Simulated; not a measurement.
# K2SnCl6, PBE: a self-consistent calculation at fixed positions

Program: an electronic-structure code (development build), plane waves with its own PAW datasets. The cell is strained, with displaced atoms. It was generated, and needn't be a real material.

## Input

Lengths are in Å, energies in eV and positions fractional. Keys for the starting density, mixing and convergence are left out.

```yaml
crystal:
  lattice:
    - [-0.036872, 4.91922, 4.939163]
    - [4.897693, -0.020733, 4.923024]
    - [4.936292, 4.94168, -0.059332]
  atoms:
    - { symbol: K, position: [0.253633, 0.243778, 0.247278] }
    - { symbol: K, position: [0.760289, 0.748953, 0.754674] }
    - { symbol: Sn, position: [0.002649, 0.986958, 0.011271] }
    - { symbol: Cl, position: [0.754163, 0.247932, 0.249585] }
    - { symbol: Cl, position: [0.24279, 0.752537, 0.247656] }
    - { symbol: Cl, position: [0.251297, 0.764516, 0.746967] }
    - { symbol: Cl, position: [0.761602, 0.231802, 0.764052] }
    - { symbol: Cl, position: [0.243939, 0.244699, 0.747181] }
    - { symbol: Cl, position: [0.75569, 0.747783, 0.257523] }
kpoints:
  mp_grid: { grid: [3, 3, 3], shift: [0.0, 0.5, 0.5] }
magnetization:
  spin_polarized: false
scf:
  occupations: { method: fermi_dirac }
  lower_state_search: "off"
hamiltonian:
  pseudopotentials: { kind: paw }
  xc: pbe
basis:
  ecutwfc: 420
```

## Result

- Free energy: -15589.6590 eV per cell, -1732.1843 eV per atom (its zero depends on the PAW datasets)
- Energy extrapolated to zero smearing: -15589.6590 eV per cell
- Valence electrons: 74
- k-points at the start of the run: 14
- Spin: not polarised

Electrons near each atom are the smooth valence density's integral over a sphere (radii in Å: K 1.40, Sn 1.40, Cl 1.28). The spheres may overlap, only waves up to 11 Å⁻¹ are summed, and the values aren't ionic charges.

| Atom | Electrons |
|---|---|
| K 1 | 7.79 |
| K 2 | 7.79 |
| Sn 3 | 12.37 |
| Cl 4 | 6.23 |
| Cl 5 | 6.26 |
| Cl 6 | 6.25 |
| Cl 7 | 6.24 |
| Cl 8 | 6.23 |
| Cl 9 | 6.24 |

Long-wave Fourier components of the smooth valence density, as its integral over the cell times exp(-iG·r), in electrons:

| h k l | d, Å | Re | Im |
|---|---|---|---|
| 0 0 1 | 5.757 | 12.0 | -0.78 |
| 1 0 0 | 5.722 | 13.1 | -0.21 |
| 0 1 0 | 5.697 | 13.2 | 0.89 |
| 1 1 1 | 5.666 | 12.5 | -0.06 |
| 1 1 0 | 4.960 | 8.00 | 0.51 |
| 1 0 1 | 4.941 | 8.11 | 0.07 |
| 0 1 1 | 4.935 | 8.03 | 0.43 |
| 1 0 -1 | 3.525 | 11.8 | 0.37 |
| 0 1 -1 | 3.516 | 11.8 | 0.24 |
| 1 1 2 | 3.492 | 11.7 | -0.49 |
| 1 -1 0 | 3.491 | 11.8 | -1.50 |
| 2 1 1 | 3.485 | 11.8 | -1.50 |
| 1 2 1 | 3.472 | 11.8 | 1.48 |
| 1 1 -1 | 3.009 | 8.10 | 1.13 |

This state isn't known to be the ground state.
